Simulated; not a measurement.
# Tl4Mo2S6, a composed functional: a self-consistent calculation at fixed positions

Program: an electronic-structure code (development build), plane waves with its own PAW datasets. The cell is a slab in vacuum. It was generated, and needn't be a real material.

## Input

Lengths are in Å, energies in eV and positions fractional. Keys for the starting density, mixing and convergence are left out.

```yaml
crystal:
  lattice:
    - [3.690447, 0.0, 0.0]
    - [-0.16319, 7.778601, 0.0]
    - [0.0, 0.0, 25.43481599]
  atoms:
    - { symbol: Tl, position: [0.225398, 0.94727, 0.3341876] }
    - { symbol: Tl, position: [0.721671, 0.189703, 0.6036016] }
    - { symbol: Tl, position: [0.27135, 0.317297, 0.46397581] }
    - { symbol: Tl, position: [0.793974, 0.79301, 0.46548422] }
    - { symbol: Mo, position: [0.254109, 0.687353, 0.59738927] }
    - { symbol: Mo, position: [0.719978, 0.455078, 0.34197127] }
    - { symbol: S, position: [0.220126, 0.959935, 0.53634757] }
    - { symbol: S, position: [0.763666, 0.170072, 0.39279993] }
    - { symbol: S, position: [0.242154, 0.596715, 0.39409419] }
    - { symbol: S, position: [0.755398, 0.554608, 0.54655121] }
    - { symbol: S, position: [0.317968, 0.469101, 0.66581241] }
    - { symbol: S, position: [0.763257, 0.836185, 0.66208443] }
kpoints:
  mp_grid: { grid: [5, 3, 1], shift: [0.0, 0.0, 0.0] }
magnetization:
  spin_polarized: false
scf:
  occupations: { method: fermi_dirac, width: 0.0315 }
  lower_state_search: "off"
hamiltonian:
  pseudopotentials: { kind: paw }
  xc: { exchange: rpbe, correlation: pbe }
efield:
  axis: 3
  dipole_correction: true
basis:
  ecutwfc: 420
```

## Result

- Free energy: -61194.4952 eV per cell, -5099.5413 eV per atom (its zero depends on the PAW datasets)
- Energy extrapolated to zero smearing: -61194.4811 eV per cell
- Valence electrons: 116
- k-points at the start of the run: 8
- Spin: not polarised

Electrons near each atom are the smooth valence density's integral over a sphere (radii in Å: Tl 1.40, Mo 1.40, S 1.32). The spheres may overlap, only waves up to 11 Å⁻¹ are summed, and the values aren't ionic charges.

| Atom | Electrons |
|---|---|
| Tl 1 | 11.18 |
| Tl 2 | 11.12 |
| Tl 3 | 11.22 |
| Tl 4 | 11.25 |
| Mo 5 | 12.27 |
| Mo 6 | 12.30 |
| S 7 | 5.23 |
| S 8 | 5.26 |
| S 9 | 5.30 |
| S 10 | 5.34 |
| S 11 | 5.06 |
| S 12 | 5.05 |

Long-wave Fourier components of the smooth valence density, as its integral over the cell times exp(-iG·r), in electrons:

| h k l | d, Å | Re | Im |
|---|---|---|---|
| 0 0 1 | 25.435 | -87.6 | -6.69 |
| 0 0 2 | 12.717 | 26.0 | 4.58 |
| 0 0 3 | 8.478 | 21.3 | 4.65 |
| 0 1 0 | 7.779 | -7.48 | 6.77 |
| 0 1 1 | 7.439 | 0.90 | -5.52 |
| 0 1 -1 | 7.439 | 10.2 | -4.70 |
| 0 1 2 | 6.636 | 5.50 | 0.92 |
| 0 1 -2 | 6.636 | -7.56 | 3.07 |
| 0 0 4 | 6.359 | -28.1 | -10.3 |
| 0 1 3 | 5.732 | -8.36 | 2.50 |
| 0 1 -3 | 5.732 | 1.97 | -3.94 |
| 0 0 5 | 5.087 | 7.18 | 3.78 |
| 0 1 4 | 4.923 | 7.20 | -1.03 |
| 0 1 -4 | 4.923 | 2.31 | 5.02 |

This state isn't known to be the ground state.
